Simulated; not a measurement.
# Co2S2Sb2, BLYP: a self-consistent calculation at fixed positions

Program: an electronic-structure code (development build), plane waves with its own PAW datasets. The cell is a crystal's, with a point defect. It was generated, and needn't be a real material.

## Input

Lengths are in Å, energies in eV and positions fractional. Keys for the starting density, mixing and convergence are left out.

```yaml
crystal:
  lattice:
    - [4.892562, 0.002578, 0.009528]
    - [0.003096, 5.691558, 0.02316]
    - [0.007055, 0.014279, 3.525619]
  atoms:
    - { symbol: Co, position: [0.319223, 0.987662, 0.035264] }
    - { symbol: Co, position: [0.685978, 0.477816, 0.487876] }
    - { symbol: S, position: [0.036139, 0.374901, 0.965223] }
    - { symbol: Sb, position: [0.947872, 0.861891, 0.51338] }
    - { symbol: Sb, position: [0.455685, 0.62278, 0.909025] }
    - { symbol: S, position: [0.546131, 0.155919, 0.590403] }
kpoints:
  mp_grid: { grid: [4, 3, 5], shift: [0.0, 0.0, 0.5] }
magnetization:
  spin_polarized: false
scf:
  occupations: { method: fermi_dirac }
  lower_state_search: "off"
hamiltonian:
  pseudopotentials: { kind: paw }
  xc: blyp
basis:
  ecutwfc: 420
```

## Result

- Free energy: -25081.7830 eV per cell, -4180.2972 eV per atom (its zero depends on the PAW datasets)
- Energy extrapolated to zero smearing: -25081.7389 eV per cell
- Valence electrons: 76
- k-points at the start of the run: 31
- Spin: not polarised

Electrons near each atom are the smooth valence density's integral over a sphere (radii in Å: Co 1.39, S 1.32, Sb 1.40). The spheres may overlap, only waves up to 11 Å⁻¹ are summed, and the values aren't ionic charges.

| Atom | Electrons |
|---|---|
| Co 1 | 17.21 |
| Co 2 | 17.85 |
| S 3 | 5.38 |
| Sb 4 | 13.23 |
| Sb 5 | 13.85 |
| S 6 | 5.80 |

Long-wave Fourier components of the smooth valence density, as its integral over the cell times exp(-iG·r), in electrons:

| h k l | d, Å | Re | Im |
|---|---|---|---|
| 0 1 0 | 5.691 | -1.52 | 10.1 |
| 1 0 0 | 4.893 | -12.4 | 1.00 |
| 1 1 0 | 3.712 | 11.2 | -18.8 |
| 1 -1 0 | 3.708 | 6.28 | -21.1 |
| 0 0 1 | 3.526 | -1.41 | 4.68 |
| 0 1 1 | 3.008 | 8.54 | -3.16 |
| 0 1 -1 | 2.986 | 13.0 | 5.61 |
| 1 0 1 | 2.866 | -11.7 | -31.1 |
| 1 0 -1 | 2.855 | -10.0 | -25.1 |
| 0 2 0 | 2.846 | 22.0 | 5.43 |
| 1 1 1 | 2.567 | -10.5 | -9.75 |
| 1 -1 -1 | 2.558 | -5.83 | 10.8 |
| 1 -1 1 | 2.552 | -17.7 | 16.1 |
| 1 1 -1 | 2.546 | -5.60 | -17.0 |

This state isn't known to be the ground state.
